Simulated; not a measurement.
# Yb2Cu2Si2, PBE: a self-consistent calculation at fixed positions

Program: an electronic-structure code (development build), plane waves with its own PAW datasets. The cell is strained, with displaced atoms. It was generated, and needn't be a real material.

## Input

Lengths are in Å, energies in eV and positions fractional. Keys for the starting density, mixing and convergence are left out.

```yaml
crystal:
  lattice:
    - [2.036833, 3.564059, 0.00941]
    - [-2.052843, 3.573302, 0.007177]
    - [0.003867, 0.016579, 7.124032]
  atoms:
    - { symbol: Yb, position: [0.032465, 0.969471, 0.945633] }
    - { symbol: Yb, position: [0.058607, 0.949236, 0.497828] }
    - { symbol: Cu, position: [0.205914, 0.384415, 0.286313] }
    - { symbol: Cu, position: [0.758103, 0.673292, 0.722386] }
    - { symbol: Si, position: [0.44676, 0.289592, 0.769928] }
    - { symbol: Si, position: [0.651782, 0.687667, 0.285948] }
kpoints:
  mp_grid: { grid: [5, 5, 3], shift: [0.5, 0.5, 0.5] }
magnetization:
  spin_polarized: false
scf:
  occupations: { method: fermi_dirac }
  lower_state_search: "off"
hamiltonian:
  pseudopotentials: { kind: paw }
  xc: pbe
basis:
  ecutwfc: 420
```

## Result

- Free energy: -42111.9643 eV per cell, -7018.6607 eV per atom (its zero depends on the PAW datasets)
- Energy extrapolated to zero smearing: -42111.8198 eV per cell
- Valence electrons: 94
- k-points at the start of the run: 38
- Spin: not polarised

Electrons near each atom are the smooth valence density's integral over a sphere (radii in Å: Yb 1.40, Cu 1.40, Si 1.40). The spheres may overlap, only waves up to 11 Å⁻¹ are summed, and the values aren't ionic charges.

| Atom | Electrons |
|---|---|
| Yb 1 | 22.28 |
| Yb 2 | 22.38 |
| Cu 3 | 18.99 |
| Cu 4 | 18.97 |
| Si 5 | 3.79 |
| Si 6 | 3.88 |

Long-wave Fourier components of the smooth valence density, as its integral over the cell times exp(-iG·r), in electrons:

| h k l | d, Å | Re | Im |
|---|---|---|---|
| 0 0 1 | 7.124 | -8.80 | 7.37 |
| 1 1 0 | 3.569 | 7.63 | 1.08 |
| 0 0 2 | 3.562 | 0.15 | 14.7 |
| 0 1 0 | 3.555 | 14.8 | 12.5 |
| 1 0 0 | 3.542 | 36.9 | -8.72 |
| 1 1 1 | 3.197 | 16.0 | 5.34 |
| 1 1 -1 | 3.185 | -7.19 | -4.60 |
| 0 1 1 | 3.183 | -17.9 | 6.84 |
| 0 1 -1 | 3.179 | 24.6 | -12.4 |
| 1 0 1 | 3.175 | -27.5 | 4.85 |
| 1 0 -1 | 3.167 | 24.9 | 1.68 |
| 1 1 2 | 2.527 | 42.9 | 6.45 |
| 0 1 2 | 2.518 | 45.8 | 10.6 |
| 1 0 2 | 2.515 | 33.4 | 1.64 |

This state isn't known to be the ground state.
